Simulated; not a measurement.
# Ba2YbReO6, r2SCAN: a self-consistent calculation at fixed positions

Program: an electronic-structure code (development build), plane waves with its own PAW datasets. The cell matches entry 1534227 of the Crystallography Open Database, at 0.997 times its volume per atom.

## Input

Lengths are in Å, energies in eV and positions fractional. Keys for the starting density, mixing and convergence are left out.

```yaml
crystal:
  lattice:
    - [0.0, 4.16066567, 4.16066567]
    - [4.16066567, 0.0, 4.16066567]
    - [4.16066567, 4.16066567, 0.0]
  atoms:
    - { symbol: Ba, position: [0.25, 0.25, 0.25] }
    - { symbol: Ba, position: [0.75, 0.75, 0.75] }
    - { symbol: Yb, position: [0.5, 0.5, 0.5] }
    - { symbol: Re, position: [0.0, 0.0, 0.0] }
    - { symbol: O, position: [0.75, 0.25, 0.25] }
    - { symbol: O, position: [0.25, 0.75, 0.25] }
    - { symbol: O, position: [0.25, 0.75, 0.75] }
    - { symbol: O, position: [0.75, 0.25, 0.75] }
    - { symbol: O, position: [0.25, 0.25, 0.75] }
    - { symbol: O, position: [0.75, 0.75, 0.25] }
kpoints:
  mp_grid: { grid: [4, 4, 4], shift: [0.0, 0.0, 0.0] }
magnetization:
  spin_polarized: false
scf:
  occupations: { method: gaussian, width: 0.2345 }
  lower_state_search: standard
hamiltonian:
  pseudopotentials: { kind: paw }
  xc: r2scan
basis:
  ecutwfc: 500
```

## Result

- Free energy: -40037.9557 eV per cell, -4003.7956 eV per atom (its zero depends on the PAW datasets)
- Energy extrapolated to zero smearing: -40037.8760 eV per cell
- Valence electrons: 95
- k-points at the start of the run: 8
- Spin: not polarised

Electrons near each atom are the smooth valence density's integral over a sphere (radii in Å: Ba 1.40, Yb 1.40, Re 1.40, O 0.95). The spheres may overlap, only waves up to 11 Å⁻¹ are summed, and the values aren't ionic charges.

| Atom | Electrons |
|---|---|
| Ba 1 | 7.36 |
| Ba 2 | 7.36 |
| Yb 3 | 22.82 |
| Re 4 | 13.61 |
| O 5 | 5.71 |
| O 6 | 5.71 |
| O 7 | 5.71 |
| O 8 | 5.71 |
| O 9 | 5.71 |
| O 10 | 5.71 |

Long-wave Fourier components of the smooth valence density, as its integral over the cell times exp(-iG·r), in electrons:

| h k l | d, Å | Re | Im |
|---|---|---|---|
| 0 0 1 | 4.804 | -8.81 | 0.00 |
| 0 1 0 | 4.804 | -8.81 | 0.00 |
| 1 0 0 | 4.804 | -8.81 | 0.00 |
| 1 1 1 | 4.804 | -8.81 | 0.00 |
| 0 1 1 | 4.161 | 29.3 | 0.00 |
| 1 0 1 | 4.161 | 29.3 | 0.00 |
| 1 1 0 | 4.161 | 29.3 | 0.00 |
| 0 1 -1 | 2.942 | 21.7 | 0.00 |
| 1 0 -1 | 2.942 | 21.7 | 0.00 |
| 1 1 2 | 2.942 | 21.7 | 0.00 |
| 1 2 1 | 2.942 | 21.7 | 0.00 |
| 1 -1 0 | 2.942 | 21.7 | 0.00 |
| 2 1 1 | 2.942 | 21.7 | 0.00 |
| 0 1 2 | 2.509 | -8.03 | 0.00 |

This state isn't known to be the ground state.
